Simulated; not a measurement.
# As2Br2Zr2, PBE with spin-orbit coupling: a self-consistent calculation at fixed positions

Program: an electronic-structure code (development build), plane waves with its own PAW datasets. The cell is a known structure type with other elements put in, at an estimated volume. It was generated, and needn't be a real material.

## Input

Lengths are in Å, energies in eV and positions fractional. Keys for the starting density, mixing and convergence are left out.

```yaml
crystal:
  lattice:
    - [3.952289, 0.0, 0.0]
    - [0.0, 3.952289, 0.0]
    - [0.0, 0.0, 8.310628]
  atoms:
    - { symbol: As, position: [0.0, 0.0, 0.0] }
    - { symbol: As, position: [0.5, 0.5, 0.0] }
    - { symbol: Br, position: [0.5, 0.0, 0.6315] }
    - { symbol: Br, position: [0.0, 0.5, 0.3685] }
    - { symbol: Zr, position: [0.5, 0.0, 0.2696] }
    - { symbol: Zr, position: [0.0, 0.5, 0.7304] }
kpoints:
  mp_grid: { grid: [5, 5, 2], shift: [0.5, 0.5, 0.0] }
magnetization:
  noncollinear: true
  spin_orbit: true
scf:
  occupations: { method: fermi_dirac, width: 0.066 }
hamiltonian:
  pseudopotentials: { kind: paw_fr }
  xc: pbe
basis:
  ecutwfc: 420
```

## Result

- Free energy: -23651.8858 eV per cell, -3941.9810 eV per atom (its zero depends on the PAW datasets)
- Energy extrapolated to zero smearing: -23651.8235 eV per cell
- Valence electrons: 68
- k-points at the start of the run: 12
- Spin: spinor wavefunctions, with every site's spin moment under 0.01 μB

Electrons near each atom are the smooth valence density's integral over a sphere (radii in Å: As 1.40, Br 1.40, Zr 1.40). The spheres may overlap, only waves up to 11 Å⁻¹ are summed, and the values aren't ionic charges.

| Atom | Electrons |
|---|---|
| As 1 | 14.02 |
| As 2 | 14.02 |
| Br 3 | 6.19 |
| Br 4 | 6.19 |
| Zr 5 | 9.94 |
| Zr 6 | 9.94 |

Long-wave Fourier components of the smooth valence density, as its integral over the cell times exp(-iG·r), in electrons:

| h k l | d, Å | Re | Im |
|---|---|---|---|
| 0 0 1 | 8.311 | 17.3 | 0.00 |
| 0 0 2 | 4.155 | 7.71 | 0.00 |
| 0 1 1 | 3.569 | 0.00 | -8.62 |
| 0 1 -1 | 3.569 | 0.00 | 8.62 |
| 1 0 1 | 3.569 | 0.00 | 8.62 |
| 1 0 -1 | 3.569 | 0.00 | -8.62 |
| 0 1 2 | 2.864 | 0.00 | -2.56 |
| 0 1 -2 | 2.864 | 0.00 | 2.56 |
| 1 0 2 | 2.864 | 0.00 | 2.56 |
| 1 0 -2 | 2.864 | 0.00 | -2.56 |
| 1 1 0 | 2.795 | 3.45 | 0.00 |
| 1 -1 0 | 2.795 | 3.45 | 0.00 |
| 0 0 3 | 2.770 | 26.3 | 0.00 |
| 1 1 1 | 2.649 | 22.6 | 0.00 |

A later search on this cell and these settings reached a state 3.3 meV per atom lower, so the state above isn't the ground state.
